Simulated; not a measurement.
# Ni4Ta2, PBE +U: a self-consistent calculation at fixed positions

Program: an electronic-structure code (development build), plane waves with its own PAW datasets. The cell is a known structure type with other elements put in, at an estimated volume. It was generated, and needn't be a real material.

## Input

Lengths are in Å, energies in eV and positions fractional. Keys for the starting density, mixing and convergence are left out.

```yaml
crystal:
  lattice:
    - [0.0, 3.336113, 3.336113]
    - [3.336113, 0.0, 3.336113]
    - [3.336113, 3.336113, 0.0]
  atoms:
    - { symbol: Ni, position: [0.625, 0.625, 0.625] }
    - { symbol: Ni, position: [0.125, 0.625, 0.625] }
    - { symbol: Ni, position: [0.625, 0.625, 0.125] }
    - { symbol: Ni, position: [0.625, 0.125, 0.625] }
    - { symbol: Ta, position: [0.0, 0.0, 0.0] }
    - { symbol: Ta, position: [0.25, 0.25, 0.25] }
kpoints:
  mp_grid: { grid: [5, 5, 5], shift: [0.0, 0.0, 0.0] }
magnetization:
  spin_polarized: false
scf:
  occupations: { method: fermi_dirac }
  lower_state_search: "off"
hamiltonian:
  pseudopotentials: { kind: paw }
  xc: pbe
  hubbard: { projectors: atomic, sites: [{ species: Ni, l: d, u_eff: 4.21 }] }
basis:
  ecutwfc: 420
```

## Result

- Free energy: -43217.8506 eV per cell, -7202.9751 eV per atom (its zero depends on the PAW datasets)
- Energy extrapolated to zero smearing: -43217.7385 eV per cell
- Valence electrons: 98
- k-points at the start of the run: 10
- Spin: not polarised

Electrons near each atom are the smooth valence density's integral over a sphere (radii in Å: Ni 1.38, Ta 1.40). The spheres may overlap, only waves up to 11 Å⁻¹ are summed, and the values aren't ionic charges.

| Atom | Electrons |
|---|---|
| Ni 1 | 18.21 |
| Ni 2 | 18.21 |
| Ni 3 | 18.21 |
| Ni 4 | 18.21 |
| Ta 5 | 11.22 |
| Ta 6 | 11.22 |

Eigenvalues of the Hubbard occupation matrices (for one spin):

- Ni 1 3d: 0.89 0.89 0.92 0.94 0.94
- Ni 2 3d: 0.89 0.89 0.92 0.94 0.94
- Ni 3 3d: 0.89 0.89 0.92 0.94 0.94
- Ni 4 3d: 0.89 0.89 0.92 0.94 0.94

Long-wave Fourier components of the smooth valence density, as the integral over the cell of the density times exp(-iG·r), in electrons:

| h k l | d, Å | Re | Im |
|---|---|---|---|
| 0 1 0 | 3.852 | -13.0 | 13.0 |
| 1 0 0 | 3.852 | -13.0 | 13.0 |
| 1 1 1 | 3.852 | -13.0 | -13.0 |
| 0 0 1 | 3.852 | -13.0 | 13.0 |
| 1 2 1 | 2.359 | 9.26 | 0.00 |
| 1 -1 0 | 2.359 | 9.26 | 0.00 |
| 2 1 1 | 2.359 | 9.26 | 0.00 |
| 0 1 -1 | 2.359 | 9.26 | 0.00 |
| 1 0 -1 | 2.359 | 9.26 | 0.00 |
| 1 1 2 | 2.359 | 9.26 | 0.00 |
| 0 2 1 | 2.012 | 18.4 | 18.4 |
| 1 2 0 | 2.012 | 18.4 | 18.4 |
| 1 -1 1 | 2.012 | 18.4 | -18.4 |
| 1 -1 -1 | 2.012 | 18.4 | 18.4 |

This state isn't known to be the ground state. Spin polarisation was switched off, and a magnetic state may lie much lower.
